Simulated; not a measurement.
# Zn2H4O4, PBEsol: a self-consistent calculation at fixed positions

Program: an electronic-structure code (development build), plane waves with its own PAW datasets. The cell is a known structure type with other elements put in, then strained and with its atoms displaced. It was generated, and needn't be a real material.

## Input

Lengths are in Å, energies in eV and positions fractional. Keys for the starting density, mixing and convergence are left out.

```yaml
crystal:
  lattice:
    - [-0.097603, 0.024733, 3.203038]
    - [5.362913, 0.016137, -0.020146]
    - [2.647217, 4.862088, 1.628984]
  atoms:
    - { symbol: Zn, position: [0.869814, 0.85269, 0.314097] }
    - { symbol: Zn, position: [0.146001, 0.149714, 0.698167] }
    - { symbol: H, position: [0.190541, 0.662132, 0.678426] }
    - { symbol: H, position: [0.866746, 0.333632, 0.316427] }
    - { symbol: H, position: [0.816194, 0.489362, 0.998378] }
    - { symbol: O, position: [0.50353, 0.131371, 0.989175] }
    - { symbol: O, position: [0.242514, 0.598604, 0.566276] }
    - { symbol: O, position: [0.767418, 0.155934, 0.446739] }
    - { symbol: H, position: [0.245182, 0.657378, 0.004392] }
    - { symbol: O, position: [0.970015, 0.707937, 0.992876] }
kpoints:
  mp_grid: { grid: [6, 4, 4], shift: [0.0, 0.0, 0.5] }
magnetization:
  spin_polarized: false
scf:
  occupations: { method: fermi_dirac, width: 0.0269 }
  lower_state_search: "off"
hamiltonian:
  pseudopotentials: { kind: paw }
  xc: pbesol
basis:
  ecutwfc: 420
```

## Result

- Free energy: -8865.4991 eV per cell, -886.5499 eV per atom (its zero depends on the PAW datasets)
- Energy extrapolated to zero smearing: -8865.4991 eV per cell
- Valence electrons: 52
- k-points at the start of the run: 48
- Spin: not polarised

Electrons near each atom are the smooth valence density's integral over a sphere (radii in Å: Zn 1.40, H 0.66, O 0.95). The spheres may overlap, only waves up to 11 Å⁻¹ are summed, and the values aren't ionic charges.

| Atom | Electrons |
|---|---|
| Zn 1 | 11.27 |
| Zn 2 | 11.35 |
| H 3 | 1.47 |
| H 4 | 1.36 |
| H 5 | 0.57 |
| O 6 | 5.48 |
| O 7 | 5.95 |
| O 8 | 5.92 |
| H 9 | 1.12 |
| O 10 | 5.87 |

Long-wave Fourier components of the smooth valence density, as its integral over the cell times exp(-iG·r), in electrons:

| h k l | d, Å | Re | Im |
|---|---|---|---|
| 0 0 1 | 4.841 | -5.67 | 1.29 |
| 0 1 1 | 4.702 | 9.81 | -0.20 |
| 0 1 0 | 4.676 | 11.1 | 0.11 |
| 1 0 1 | 3.055 | 11.4 | -0.20 |
| 1 0 0 | 3.026 | 12.2 | 0.22 |
| 1 -1 0 | 2.792 | 5.28 | -1.88 |
| 0 1 2 | 2.773 | -10.1 | 5.97 |
| 0 1 -1 | 2.757 | -10.4 | 3.99 |
| 1 1 1 | 2.708 | 3.55 | -0.22 |
| 0 2 1 | 2.680 | 14.0 | 0.94 |
| 1 -1 1 | 2.429 | -4.37 | -11.4 |
| 0 0 2 | 2.421 | 2.17 | 1.20 |
| 1 -1 -1 | 2.408 | -2.49 | -11.4 |
| 1 1 2 | 2.381 | -5.93 | 10.4 |

This state isn't known to be the ground state.
